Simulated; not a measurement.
# Ce2Ru4, a composed functional: a self-consistent calculation at fixed positions

Program: an electronic-structure code (development build), plane waves with its own PAW datasets. The cell is a known structure type with other elements put in, at an estimated volume. It was generated, and needn't be a real material.

## Input

Lengths are in Å, energies in eV and positions fractional. Keys for the starting density, mixing and convergence are left out.

```yaml
crystal:
  lattice:
    - [0.0, 3.711172, 3.711172]
    - [3.711172, 0.0, 3.711172]
    - [3.711172, 3.711172, 0.0]
  atoms:
    - { symbol: Ce, position: [0.0, 0.0, 0.0] }
    - { symbol: Ce, position: [0.25, 0.25, 0.25] }
    - { symbol: Ru, position: [0.625, 0.625, 0.625] }
    - { symbol: Ru, position: [0.125, 0.625, 0.625] }
    - { symbol: Ru, position: [0.625, 0.625, 0.125] }
    - { symbol: Ru, position: [0.625, 0.125, 0.625] }
kpoints:
  mp_grid: { grid: [4, 4, 4], shift: [0.0, 0.0, 0.0] }
magnetization:
  spin_polarized: false
scf:
  occupations: { method: fermi_dirac, width: 0.0999 }
  lower_state_search: "off"
hamiltonian:
  pseudopotentials: { kind: paw }
  xc: { exchange: { pbe: 0.77, slater: 0.23 }, correlation: pbesol }
basis:
  ecutwfc: 420
```

## Result

- Free energy: -36454.5300 eV per cell, -6075.7550 eV per atom (its zero depends on the PAW datasets)
- Energy extrapolated to zero smearing: -36454.3873 eV per cell
- Valence electrons: 88
- k-points at the start of the run: 8
- Spin: not polarised

Electrons near each atom are the smooth valence density's integral over a sphere (radii in Å: Ce 1.40, Ru 1.40). The spheres may overlap, only waves up to 11 Å⁻¹ are summed, and the values aren't ionic charges.

| Atom | Electrons |
|---|---|
| Ce 1 | 9.59 |
| Ce 2 | 9.59 |
| Ru 3 | 15.43 |
| Ru 4 | 15.43 |
| Ru 5 | 15.43 |
| Ru 6 | 15.43 |

Long-wave Fourier components of the smooth valence density, as its integral over the cell times exp(-iG·r), in electrons:

| h k l | d, Å | Re | Im |
|---|---|---|---|
| 0 0 1 | 4.285 | -10.2 | 10.2 |
| 0 1 0 | 4.285 | -10.2 | 10.2 |
| 1 0 0 | 4.285 | -10.2 | 10.2 |
| 1 1 1 | 4.285 | -10.2 | -10.2 |
| 0 1 -1 | 2.624 | 6.86 | 0.00 |
| 1 0 -1 | 2.624 | 6.86 | 0.00 |
| 1 1 2 | 2.624 | 6.86 | 0.00 |
| 1 2 1 | 2.624 | 6.86 | 0.00 |
| 1 -1 0 | 2.624 | 6.86 | 0.00 |
| 2 1 1 | 2.624 | 6.86 | 0.00 |
| 0 1 2 | 2.238 | 12.0 | 12.0 |
| 0 2 1 | 2.238 | 12.0 | 12.0 |
| 1 0 2 | 2.238 | 12.0 | 12.0 |
| 1 1 -1 | 2.238 | 12.0 | -12.0 |

This state isn't known to be the ground state.
